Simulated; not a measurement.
# O8Fe4Mn2, r2SCAN: a self-consistent calculation at fixed positions

Program: an electronic-structure code (development build), plane waves with its own PAW datasets. The cell is strained, with displaced atoms. It was generated, and needn't be a real material.

## Input

Lengths are in Å, energies in eV and positions fractional. Keys for the starting density, mixing and convergence are left out.

```yaml
crystal:
  lattice:
    - [0.106778, 4.23168, 4.191852]
    - [4.133658, 0.111481, 4.187149]
    - [4.261849, 4.355168, -0.01671]
  atoms:
    - { symbol: O, position: [0.27467, 0.263479, 0.263438] }
    - { symbol: O, position: [0.305707, 0.725978, 0.737606] }
    - { symbol: O, position: [0.259776, 0.276023, 0.693089] }
    - { symbol: O, position: [0.737895, 0.298587, 0.731387] }
    - { symbol: O, position: [0.709883, 0.26819, 0.258187] }
    - { symbol: O, position: [0.733729, 0.743969, 0.731842] }
    - { symbol: O, position: [0.271507, 0.706676, 0.265363] }
    - { symbol: O, position: [0.725491, 0.749027, 0.298928] }
    - { symbol: Fe, position: [0.502302, 0.489073, 0.502108] }
    - { symbol: Fe, position: [0.996625, 0.503275, 0.506181] }
    - { symbol: Fe, position: [0.500799, 0.509163, 0.009751] }
    - { symbol: Fe, position: [0.509104, 0.000553, 0.497507] }
    - { symbol: Mn, position: [0.142966, 0.126041, 0.119815] }
    - { symbol: Mn, position: [0.891637, 0.882487, 0.864539] }
kpoints:
  mp_grid: { grid: [4, 4, 4], shift: [0.0, 0.5, 0.5] }
magnetization:
  spin_polarized: false
scf:
  occupations: { method: cold, width: 0.0858 }
  lower_state_search: "off"
hamiltonian:
  pseudopotentials: { kind: paw }
  xc: r2scan
basis:
  ecutwfc: 500
```

## Result

- Free energy: -30292.5214 eV per cell, -2163.7515 eV per atom (its zero depends on the PAW datasets)
- Energy extrapolated to zero smearing: -30292.5261 eV per cell
- Valence electrons: 142
- k-points at the start of the run: 32
- Spin: not polarised

Electrons near each atom are the smooth valence density's integral over a sphere (radii in Å: O 0.95, Fe 1.40, Mn 1.40). The spheres may overlap, only waves up to 11 Å⁻¹ are summed, and the values aren't ionic charges.

| Atom | Electrons |
|---|---|
| O 1 | 5.70 |
| O 2 | 5.71 |
| O 3 | 5.73 |
| O 4 | 5.71 |
| O 5 | 5.72 |
| O 6 | 5.71 |
| O 7 | 5.73 |
| O 8 | 5.69 |
| Fe 9 | 16.42 |
| Fe 10 | 16.47 |
| Fe 11 | 16.44 |
| Fe 12 | 16.60 |
| Mn 13 | 14.35 |
| Mn 14 | 14.39 |

Long-wave Fourier components of the smooth valence density, as the integral over the cell of the density times exp(-iG·r), in electrons:

| h k l | d, Å | Re | Im |
|---|---|---|---|
| 0 0 1 | 4.944 | -16.5 | 0.38 |
| 1 1 1 | 4.918 | 16.1 | -2.02 |
| 1 0 0 | 4.753 | -16.6 | -0.39 |
| 0 1 0 | 4.746 | -15.2 | -0.29 |
| 1 0 1 | 4.233 | -0.58 | 0.90 |
| 1 1 0 | 4.198 | 0.43 | 0.68 |
| 0 1 1 | 4.139 | -0.02 | 0.50 |
| 1 1 2 | 3.046 | -22.5 | 0.44 |
| 0 1 -1 | 2.985 | 21.8 | 0.54 |
| 2 1 1 | 2.977 | -21.4 | 5.88 |
| 1 0 -1 | 2.955 | 21.5 | -5.73 |
| 1 2 1 | 2.940 | -21.1 | 5.51 |
| 1 -1 0 | 2.880 | 21.3 | -0.13 |
| 1 0 2 | 2.589 | -32.3 | 1.13 |

This state isn't known to be the ground state. Spin polarisation was switched off, and a magnetic state may lie much lower.
